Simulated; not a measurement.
# Mo4Ga8, PBE +U: a self-consistent calculation at fixed positions

Program: an electronic-structure code (development build), plane waves with its own PAW datasets. The cell is a known structure type with other elements put in, then strained and with its atoms displaced. It was generated, and needn't be a real material.

## Input

Lengths are in Å, energies in eV and positions fractional. Keys for the starting density, mixing and convergence are left out.

```yaml
crystal:
  lattice:
    - [2.009531, 3.417814, -3.920048]
    - [-2.045992, 3.458802, 3.937674]
    - [5.946619, -3.459915, 3.84099]
  atoms:
    - { symbol: Mo, position: [0.983002, 0.992677, 0.005805], spin: 2.0 }
    - { symbol: Mo, position: [0.500786, 0.004868, 0.500455], spin: 2.0 }
    - { symbol: Mo, position: [0.240595, 0.498531, 0.75024], spin: 2.0 }
    - { symbol: Mo, position: [0.748599, 0.475555, 0.240724], spin: 2.0 }
    - { symbol: Ga, position: [0.457072, 0.078327, 0.863556] }
    - { symbol: Ga, position: [0.199335, 0.584691, 0.122102] }
    - { symbol: Ga, position: [0.953789, 0.084746, 0.380862] }
    - { symbol: Ga, position: [0.695226, 0.592362, 0.627343] }
    - { symbol: Ga, position: [0.290657, 0.417922, 0.369507] }
    - { symbol: Ga, position: [0.017316, 0.905269, 0.620928] }
    - { symbol: Ga, position: [0.793495, 0.425315, 0.876439] }
    - { symbol: Ga, position: [0.535883, 0.909227, 0.120292] }
kpoints:
  mp_grid: { grid: [4, 4, 3], shift: [0.5, 0.5, 0.5] }
magnetization:
  spin_polarized: true
scf:
  occupations: { method: fermi_dirac }
hamiltonian:
  pseudopotentials: { kind: paw }
  xc: pbe
  hubbard:
    sites: [{ species: Mo, l: d, u_eff: 2.61 }]
    projectors: all-electron-ortho-atomic
basis:
  ecutwfc: 420
```

## Result

- Free energy: -50071.0912 eV per cell, -4172.5909 eV per atom (its zero depends on the PAW datasets)
- Energy extrapolated to zero smearing: -50071.0189 eV per cell
- Valence electrons: 160
- k-points at the start of the run: 24
- Spin: collinear
- Total spin moment of the cell: about 0.0 μB

Electrons near each atom are the smooth valence density's integral over a sphere (radii in Å: Mo 1.40, Ga 1.40). The spheres may overlap, only waves up to 11 Å⁻¹ are summed, and the values aren't ionic charges. The spin moments are the program's own, from other spheres that don't overlap.

| Atom | Electrons | Spin moment, μB |
|---|---|---|
| Mo 1 | 12.31 | 2.77 |
| Mo 2 | 12.30 | 2.79 |
| Mo 3 | 12.31 | -2.81 |
| Mo 4 | 12.31 | -2.81 |
| Ga 5 | 12.36 | 0.00 |
| Ga 6 | 12.47 | 0.00 |
| Ga 7 | 12.40 | 0.00 |
| Ga 8 | 12.51 | 0.00 |
| Ga 9 | 12.42 | 0.00 |
| Ga 10 | 12.46 | 0.00 |
| Ga 11 | 12.48 | 0.00 |
| Ga 12 | 12.41 | 0.00 |

Long-wave Fourier components of the smooth valence density, as its integral over the cell times exp(-iG·r), in electrons:

| h k l | d, Å | Re | Im |
|---|---|---|---|
| 0 0 1 | 7.034 | 0.48 | 0.46 |
| 0 1 0 | 5.176 | -0.42 | 0.95 |
| 1 0 -1 | 5.150 | 1.67 | 1.21 |
| 0 1 -1 | 4.984 | 0.52 | 0.87 |
| 1 0 0 | 4.926 | 0.57 | 2.61 |
| 1 -1 0 | 4.399 | -1.11 | 2.06 |
| 1 -1 -1 | 3.909 | -43.8 | -2.58 |
| 1 0 -2 | 3.661 | -0.14 | 2.34 |
| 0 1 1 | 3.655 | -4.00 | 1.47 |
| 1 -1 1 | 3.574 | -1.97 | 0.63 |
| 0 0 2 | 3.517 | 0.02 | -1.84 |
| 0 1 -2 | 3.459 | -4.09 | 2.44 |
| 1 1 -1 | 3.438 | -3.56 | 1.84 |
| 1 0 1 | 3.427 | -4.39 | -0.79 |

This state isn't known to be the ground state.
